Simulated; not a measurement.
# BeO2DyNi3V, r2SCAN: a self-consistent calculation at fixed positions

Program: an electronic-structure code (development build), plane waves with its own PAW datasets. The cell is a stack of two films. It was generated, and needn't be a real material.

## Input

Lengths are in Å, energies in eV and positions fractional. Keys for the starting density, mixing and convergence are left out.

```yaml
crystal:
  lattice:
    - [3.218855, -0.019868, -0.023026]
    - [-1.629569, 3.277066, 0.000791]
    - [-0.06123, -0.028125, 8.853176]
  atoms:
    - { symbol: Be, position: [0.313246, 0.595501, 0.372534] }
    - { symbol: O, position: [0.647222, 0.277214, 0.224302] }
    - { symbol: O, position: [0.331891, 0.597361, 0.071895] }
    - { symbol: Dy, position: [0.982389, 0.92246, 0.153771] }
    - { symbol: Ni, position: [0.161892, 0.420543, 0.879684] }
    - { symbol: V, position: [0.738376, 0.609015, 0.631384] }
    - { symbol: Ni, position: [0.438221, 0.01871, 0.754801] }
    - { symbol: Ni, position: [0.053144, 0.218313, 0.508076] }
kpoints:
  mp_grid: { grid: [6, 6, 2], shift: [0.5, 0.5, 0.0] }
magnetization:
  spin_polarized: false
scf:
  occupations: { method: fermi_dirac }
  lower_state_search: standard
hamiltonian:
  pseudopotentials: { kind: paw }
  xc: r2scan
basis:
  ecutwfc: 500
```

## Result

- Free energy: -32294.8676 eV per cell, -4036.8585 eV per atom (its zero depends on the PAW datasets)
- Energy extrapolated to zero smearing: -32294.7362 eV per cell
- Valence electrons: 101
- k-points at the start of the run: 36
- Spin: not polarised

Electrons near each atom are the smooth valence density's integral over a sphere (radii in Å: Be 1.31, O 0.95, Dy 1.40, Ni 1.38, V 1.40). The spheres may overlap, only waves up to 11 Å⁻¹ are summed, and the values aren't ionic charges.

| Atom | Electrons |
|---|---|
| Be 1 | 2.52 |
| O 2 | 5.80 |
| O 3 | 5.89 |
| Dy 4 | 18.64 |
| Ni 5 | 18.06 |
| V 6 | 12.53 |
| Ni 7 | 18.13 |
| Ni 8 | 18.14 |

Long-wave Fourier components of the smooth valence density, as its integral over the cell times exp(-iG·r), in electrons:

| h k l | d, Å | Re | Im |
|---|---|---|---|
| 0 0 1 | 8.852 | 3.09 | 14.2 |
| 0 0 2 | 4.426 | -7.26 | -14.8 |
| 0 1 0 | 3.267 | 4.20 | -12.2 |
| 0 1 -1 | 3.071 | -8.01 | 15.9 |
| 0 1 1 | 3.058 | 1.39 | 4.01 |
| 0 0 3 | 2.951 | -29.9 | 0.04 |
| 1 -1 0 | 2.901 | 7.85 | 9.62 |
| 1 0 0 | 2.873 | 13.8 | -12.1 |
| 1 -1 -1 | 2.765 | -2.01 | 16.0 |
| 1 -1 1 | 2.749 | -9.24 | -11.2 |
| 1 0 -1 | 2.745 | -12.5 | 2.46 |
| 1 0 1 | 2.720 | 6.83 | -24.0 |
| 0 1 -2 | 2.637 | -30.5 | 3.61 |
| 0 1 2 | 2.620 | -0.36 | -19.8 |

This state isn't known to be the ground state.
